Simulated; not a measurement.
# FeO3La, a composed functional: a self-consistent calculation at fixed positions

Program: an electronic-structure code (development build), plane waves with its own PAW datasets. The cell matches entry 1542144 of the Crystallography Open Database, at 1.042 times its volume per atom.

## Input

Lengths are in Å, energies in eV and positions fractional. Keys for the starting density, mixing and convergence are left out.

```yaml
crystal:
  lattice:
    - [3.943266, 0.0, 0.0]
    - [0.0, 3.943266, 0.0]
    - [0.0, 0.0, 3.943266]
  atoms:
    - { symbol: Fe, position: [0.5, 0.5, 0.5], spin: 4.0 }
    - { symbol: O, position: [0.5, 0.5, 0.0], spin: 0.0 }
    - { symbol: O, position: [0.0, 0.5, 0.5], spin: 0.0 }
    - { symbol: O, position: [0.5, 0.0, 0.5], spin: 0.0 }
    - { symbol: La, position: [0.0, 0.0, 0.0], spin: 0.0 }
kpoints:
  mp_grid: { grid: [5, 5, 5], shift: [0, 0, 0] }
magnetization:
  spin_polarized: true
scf:
  occupations: { method: fermi_dirac }
hamiltonian:
  pseudopotentials: { kind: paw }
  xc:
    exchange: hjs_pbesol
    correlation: pbesol
    exx: { coeff: 0.187, omega: 0.259 }
basis:
  ecutwfc: 420
```

## Result

- Free energy: -12328.2366 eV per cell, -2465.6473 eV per atom (its zero depends on the PAW datasets)
- Energy extrapolated to zero smearing: -12328.2337 eV per cell
- Valence electrons: 45
- k-points at the start of the run: 10
- Spin: collinear
- Total spin moment of the cell: about 5.0 μB

Electrons near each atom are the smooth valence density's integral over a sphere (radii in Å: Fe 1.40, O 0.95, La 1.40). The spheres may overlap, only waves up to 11 Å⁻¹ are summed, and the values aren't ionic charges. The spin moments are the program's own, from other spheres that don't overlap.

| Atom | Electrons | Spin moment, μB |
|---|---|---|
| Fe 1 | 16.21 | 3.97 |
| O 2 | 5.72 | 0.22 |
| O 3 | 5.72 | 0.22 |
| O 4 | 5.72 | 0.22 |
| La 5 | 7.99 | -0.01 |

Long-wave Fourier components of the smooth valence density, as the integral over the cell of the density times exp(-iG·r), in electrons:

| h k l | d, Å | Re | Im |
|---|---|---|---|
| 0 0 1 | 3.943 | -12.1 | 0.00 |
| 0 1 0 | 3.943 | -12.1 | 0.00 |
| 1 0 0 | 3.943 | -12.1 | 0.00 |
| 0 1 1 | 2.788 | 9.85 | 0.00 |
| 0 1 -1 | 2.788 | 9.85 | 0.00 |
| 1 0 1 | 2.788 | 9.85 | 0.00 |
| 1 0 -1 | 2.788 | 9.85 | 0.00 |
| 1 1 0 | 2.788 | 9.85 | 0.00 |
| 1 -1 0 | 2.788 | 9.85 | 0.00 |
| 1 1 1 | 2.277 | 3.60 | 0.00 |
| 1 1 -1 | 2.277 | 3.60 | 0.00 |
| 1 -1 1 | 2.277 | 3.60 | 0.00 |
| 1 -1 -1 | 2.277 | 3.60 | 0.00 |
| 0 0 2 | 1.972 | 18.4 | 0.00 |

This state isn't known to be the ground state. A hybrid can settle in a wrong state on a partly filled d or f shell, so these values are doubtful.
